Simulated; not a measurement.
# ClBi2O4Yb, PBE: a self-consistent calculation at fixed positions

Program: an electronic-structure code (development build), plane waves with its own PAW datasets. The cell matches entry 1526506 of the Crystallography Open Database, at 1.026 times its volume per atom.

## Input

Lengths are in Å, energies in eV and positions fractional. Keys for the starting density, mixing and convergence are left out.

```yaml
crystal:
  lattice:
    - [3.860638, 0.0, 0.0]
    - [0.0, 3.860638, 0.0]
    - [0.0, 0.0, 8.933609]
  atoms:
    - { symbol: Cl, position: [0.0, 0.0, 0.5] }
    - { symbol: Bi, position: [0.5, 0.5, 0.7194] }
    - { symbol: Bi, position: [0.5, 0.5, 0.2806] }
    - { symbol: O, position: [0.5, 0.0, 0.847] }
    - { symbol: O, position: [0.0, 0.5, 0.847] }
    - { symbol: O, position: [0.5, 0.0, 0.153] }
    - { symbol: O, position: [0.0, 0.5, 0.153] }
    - { symbol: Yb, position: [0.0, 0.0, 0.0] }
kpoints:
  mp_grid: { grid: [5, 5, 2], shift: [0.0, 0.0, 0.0] }
magnetization:
  spin_polarized: false
scf:
  occupations: { method: fermi_dirac }
  lower_state_search: "off"
hamiltonian:
  pseudopotentials: { kind: paw }
  xc: pbe
basis:
  ecutwfc: 420
```

## Result

- Free energy: -41941.9748 eV per cell, -5242.7468 eV per atom (its zero depends on the PAW datasets)
- Energy extrapolated to zero smearing: -41941.8466 eV per cell
- Valence electrons: 85
- k-points at the start of the run: 12
- Spin: not polarised

Electrons near each atom are the smooth valence density's integral over a sphere (radii in Å: Cl 1.28, Bi 1.40, O 0.95, Yb 1.40). The spheres may overlap, only waves up to 11 Å⁻¹ are summed, and the values aren't ionic charges.

| Atom | Electrons |
|---|---|
| Cl 1 | 6.19 |
| Bi 2 | 12.73 |
| Bi 3 | 12.73 |
| O 4 | 5.68 |
| O 5 | 5.68 |
| O 6 | 5.68 |
| O 7 | 5.68 |
| Yb 8 | 22.04 |

Long-wave Fourier components of the smooth valence density, as its integral over the cell times exp(-iG·r), in electrons:

| h k l | d, Å | Re | Im |
|---|---|---|---|
| 0 0 1 | 8.934 | 24.3 | 0.00 |
| 0 0 2 | 4.467 | -2.42 | 0.00 |
| 0 1 0 | 3.861 | 3.85 | 0.00 |
| 1 0 0 | 3.861 | 3.85 | 0.00 |
| 0 1 1 | 3.544 | 17.2 | 0.00 |
| 0 1 -1 | 3.544 | 17.2 | 0.00 |
| 1 0 1 | 3.544 | 17.2 | 0.00 |
| 1 0 -1 | 3.544 | 17.2 | 0.00 |
| 0 0 3 | 2.978 | 3.92 | 0.00 |
| 0 1 2 | 2.921 | 33.6 | 0.00 |
| 0 1 -2 | 2.921 | 33.6 | 0.00 |
| 1 0 2 | 2.921 | 33.6 | 0.00 |
| 1 0 -2 | 2.921 | 33.6 | 0.00 |
| 1 1 0 | 2.730 | 15.6 | 0.00 |

This state isn't known to be the ground state.
